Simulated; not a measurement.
# K2Sb2Mn2, PBE: a self-consistent calculation at fixed positions

Program: an electronic-structure code (development build), plane waves with its own PAW datasets. The cell matches entry 1521901 of the Crystallography Open Database, at 1.000 times its volume per atom.

## Input

Lengths are in Å, energies in eV and positions fractional. Keys for the starting density, mixing and convergence are left out.

```yaml
crystal:
  lattice:
    - [4.628615, 0.0, 0.0]
    - [0.0, 4.628615, 0.0]
    - [0.0, 0.0, 8.120324]
  atoms:
    - { symbol: K, position: [0.0, 0.5, 0.656] }
    - { symbol: K, position: [0.5, 0.0, 0.344] }
    - { symbol: Sb, position: [0.0, 0.5, 0.196] }
    - { symbol: Sb, position: [0.5, 0.0, 0.804] }
    - { symbol: Mn, position: [0.0, 0.0, 0.0] }
    - { symbol: Mn, position: [0.5, 0.5, 0.0] }
kpoints:
  mp_grid: { grid: [4, 4, 3], shift: [0.0, 0.0, 0.0] }
magnetization:
  spin_polarized: false
scf:
  occupations: { method: fermi_dirac }
  lower_state_search: "off"
hamiltonian:
  pseudopotentials: { kind: paw }
  xc: pbe
basis:
  ecutwfc: 420
```

## Result

- Free energy: -23840.4701 eV per cell, -3973.4117 eV per atom (its zero depends on the PAW datasets)
- Energy extrapolated to zero smearing: -23840.2765 eV per cell
- Valence electrons: 78
- k-points at the start of the run: 12
- Spin: not polarised

Electrons near each atom are the smooth valence density's integral over a sphere (radii in Å: K 1.40, Sb 1.40, Mn 1.40). The spheres may overlap, only waves up to 11 Å⁻¹ are summed, and the values aren't ionic charges.

| Atom | Electrons |
|---|---|
| K 1 | 7.86 |
| K 2 | 7.86 |
| Sb 3 | 13.15 |
| Sb 4 | 13.15 |
| Mn 5 | 14.10 |
| Mn 6 | 14.10 |

Long-wave Fourier components of the smooth valence density, as its integral over the cell times exp(-iG·r), in electrons:

| h k l | d, Å | Re | Im |
|---|---|---|---|
| 0 0 1 | 8.120 | 28.7 | 0.00 |
| 0 0 2 | 4.060 | 2.05 | 0.00 |
| 0 1 1 | 4.021 | 0.00 | 10.2 |
| 0 1 -1 | 4.021 | 0.00 | -10.2 |
| 1 0 1 | 4.021 | 0.00 | -10.2 |
| 1 0 -1 | 4.021 | 0.00 | 10.2 |
| 1 1 0 | 3.273 | -8.14 | 0.00 |
| 1 -1 0 | 3.273 | -8.14 | 0.00 |
| 0 1 2 | 3.052 | 0.00 | 20.7 |
| 0 1 -2 | 3.052 | 0.00 | -20.7 |
| 1 0 2 | 3.052 | 0.00 | -20.7 |
| 1 0 -2 | 3.052 | 0.00 | 20.7 |
| 1 1 1 | 3.036 | 20.7 | 0.00 |
| 1 1 -1 | 3.036 | 20.7 | 0.00 |

This state isn't known to be the ground state.
